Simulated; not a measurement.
# Be2K8As4, r2SCAN: a self-consistent calculation at fixed positions

Program: an electronic-structure code (development build), plane waves with its own PAW datasets. The cell is a slab in vacuum. It was generated, and needn't be a real material.

## Input

Lengths are in Å, energies in eV and positions fractional. Keys for the starting density, mixing and convergence are left out.

```yaml
crystal:
  lattice:
    - [5.757943, 0.0, 0.0]
    - [2.875782, -4.986911, 0.0]
    - [0.0, 0.0, 33.69139637]
  atoms:
    - { symbol: Be, position: [0.978144, 0.927384, 0.28974155] }
    - { symbol: Be, position: [0.609036, 0.635525, 0.54502799] }
    - { symbol: K, position: [0.263439, 0.317253, 0.32889438] }
    - { symbol: K, position: [0.973873, 0.930912, 0.58204208] }
    - { symbol: K, position: [0.597923, 0.625397, 0.25228993] }
    - { symbol: K, position: [0.24917, 0.267945, 0.5201091] }
    - { symbol: As, position: [0.922292, 0.943481, 0.35432079] }
    - { symbol: As, position: [0.560058, 0.681764, 0.6163669] }
    - { symbol: As, position: [0.673619, 0.570356, 0.48892931] }
    - { symbol: As, position: [0.240955, 0.326957, 0.74771007] }
    - { symbol: K, position: [0.885886, 0.955624, 0.45731128] }
    - { symbol: K, position: [0.61069, 0.614127, 0.71415529] }
    - { symbol: K, position: [0.608349, 0.602692, 0.38711065] }
    - { symbol: K, position: [0.285006, 0.254454, 0.65448719] }
kpoints:
  mp_grid: { grid: [4, 4, 1], shift: [0.0, 0.0, 0.0] }
magnetization:
  spin_polarized: false
scf:
  occupations: { method: fermi_dirac, width: 0.0256 }
  lower_state_search: "off"
hamiltonian:
  pseudopotentials: { kind: paw }
  xc: r2scan
efield:
  axis: 3
  dipole_correction: true
  amplitude: 0.001
basis:
  ecutwfc: 500
```

## Result

- Free energy: -31986.0147 eV per cell, -2284.7153 eV per atom (its zero depends on the PAW datasets)
- Energy extrapolated to zero smearing: -31985.9951 eV per cell
- Valence electrons: 136
- k-points at the start of the run: 10
- Spin: not polarised

Electrons near each atom are the smooth valence density's integral over a sphere (radii in Å: Be 1.31, K 1.40, As 1.40). The spheres may overlap, only waves up to 11 Å⁻¹ are summed, and the values aren't ionic charges.

| Atom | Electrons |
|---|---|
| Be 1 | 1.49 |
| Be 2 | 1.99 |
| K 3 | 7.84 |
| K 4 | 7.84 |
| K 5 | 7.80 |
| K 6 | 7.85 |
| As 7 | 14.05 |
| As 8 | 13.95 |
| As 9 | 14.23 |
| As 10 | 13.66 |
| K 11 | 7.84 |
| K 12 | 7.81 |
| K 13 | 7.82 |
| K 14 | 7.85 |

Long-wave Fourier components of the smooth valence density, as its integral over the cell times exp(-iG·r), in electrons:

| h k l | d, Å | Re | Im |
|---|---|---|---|
| 0 0 1 | 33.691 | -81.2 | 7.32 |
| 0 0 2 | 16.846 | -5.19 | 0.23 |
| 0 0 3 | 11.230 | 21.3 | -5.69 |
| 0 0 4 | 8.423 | 6.50 | -6.20 |
| 0 0 5 | 6.738 | -9.45 | 15.1 |
| 0 0 6 | 5.615 | 3.26 | 0.96 |
| 1 0 0 | 4.988 | -11.7 | 8.54 |
| 0 1 0 | 4.987 | -16.9 | 10.5 |
| 1 1 0 | 4.985 | -6.83 | -16.2 |
| 1 0 1 | 4.934 | 22.8 | -27.7 |
| 1 0 -1 | 4.934 | -14.5 | -2.75 |
| 0 1 1 | 4.933 | 15.8 | -25.9 |
| 0 1 -1 | 4.933 | -6.27 | 0.03 |
| 1 1 1 | 4.931 | 4.78 | -7.50 |

This state isn't known to be the ground state.
